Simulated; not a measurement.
# Fe3As3Mn3, r2SCAN: a self-consistent calculation at fixed positions

Program: an electronic-structure code (development build), plane waves with its own PAW datasets. The cell is strained, with displaced atoms. It was generated, and needn't be a real material.

## Input

Lengths are in Å, energies in eV and positions fractional. Keys for the starting density, mixing and convergence are left out.

```yaml
crystal:
  lattice:
    - [6.279219, 0.042805, 0.028715]
    - [-3.102539, 5.370377, -0.079853]
    - [0.016249, -0.042795, 3.502869]
  atoms:
    - { symbol: Fe, position: [0.211212, 0.991499, 0.003612] }
    - { symbol: Fe, position: [0.809037, 0.802134, 0.941474] }
    - { symbol: Fe, position: [0.941974, 0.245919, 0.081223] }
    - { symbol: As, position: [0.370912, 0.680511, 0.031056] }
    - { symbol: As, position: [0.635793, 0.277696, 0.952065] }
    - { symbol: As, position: [0.074582, 0.03939, 0.502145] }
    - { symbol: Mn, position: [0.573404, 0.984046, 0.467332] }
    - { symbol: Mn, position: [0.376594, 0.397922, 0.539644] }
    - { symbol: Mn, position: [0.945604, 0.559857, 0.538644] }
kpoints:
  mp_grid: { grid: [4, 4, 5], shift: [0.5, 0.5, 0.5] }
magnetization:
  spin_polarized: false
scf:
  occupations: { method: cold, width: 0.1746 }
  lower_state_search: "off"
hamiltonian:
  pseudopotentials: { kind: paw }
  xc: r2scan
basis:
  ecutwfc: 500
```

## Result

- Free energy: -39754.5874 eV per cell, -4417.1764 eV per atom (its zero depends on the PAW datasets)
- Energy extrapolated to zero smearing: -39754.5837 eV per cell
- Valence electrons: 138
- k-points at the start of the run: 40
- Spin: not polarised

Electrons near each atom are the smooth valence density's integral over a sphere (radii in Å: Fe 1.40, As 1.40, Mn 1.40). The spheres may overlap, only waves up to 11 Å⁻¹ are summed, and the values aren't ionic charges.

| Atom | Electrons |
|---|---|
| Fe 1 | 16.92 |
| Fe 2 | 16.15 |
| Fe 3 | 16.25 |
| As 4 | 14.45 |
| As 5 | 14.80 |
| As 6 | 15.59 |
| Mn 7 | 14.83 |
| Mn 8 | 14.84 |
| Mn 9 | 14.48 |

Long-wave Fourier components of the smooth valence density, as the integral over the cell of the density times exp(-iG·r), in electrons:

| h k l | d, Å | Re | Im |
|---|---|---|---|
| 1 0 0 | 5.458 | 7.27 | 0.10 |
| 1 -1 0 | 5.393 | 3.96 | -1.92 |
| 0 1 0 | 5.390 | 14.4 | -5.96 |
| 0 0 1 | 3.502 | 12.0 | 2.63 |
| 2 -1 0 | 3.139 | 8.06 | -22.4 |
| 1 1 0 | 3.138 | 6.28 | -4.59 |
| 1 -2 0 | 3.100 | 10.4 | -10.7 |
| 0 1 -1 | 2.970 | 10.9 | 9.17 |
| 1 -1 1 | 2.965 | 8.10 | 8.83 |
| 1 0 -1 | 2.953 | 4.59 | 7.94 |
| 1 0 1 | 2.942 | -2.91 | 4.28 |
| 1 -1 -1 | 2.910 | -15.3 | -5.92 |
| 0 1 1 | 2.904 | 3.00 | -1.18 |
| 2 0 0 | 2.729 | 7.87 | 10.2 |

This state isn't known to be the ground state. Spin polarisation was switched off, and a magnetic state may lie much lower.
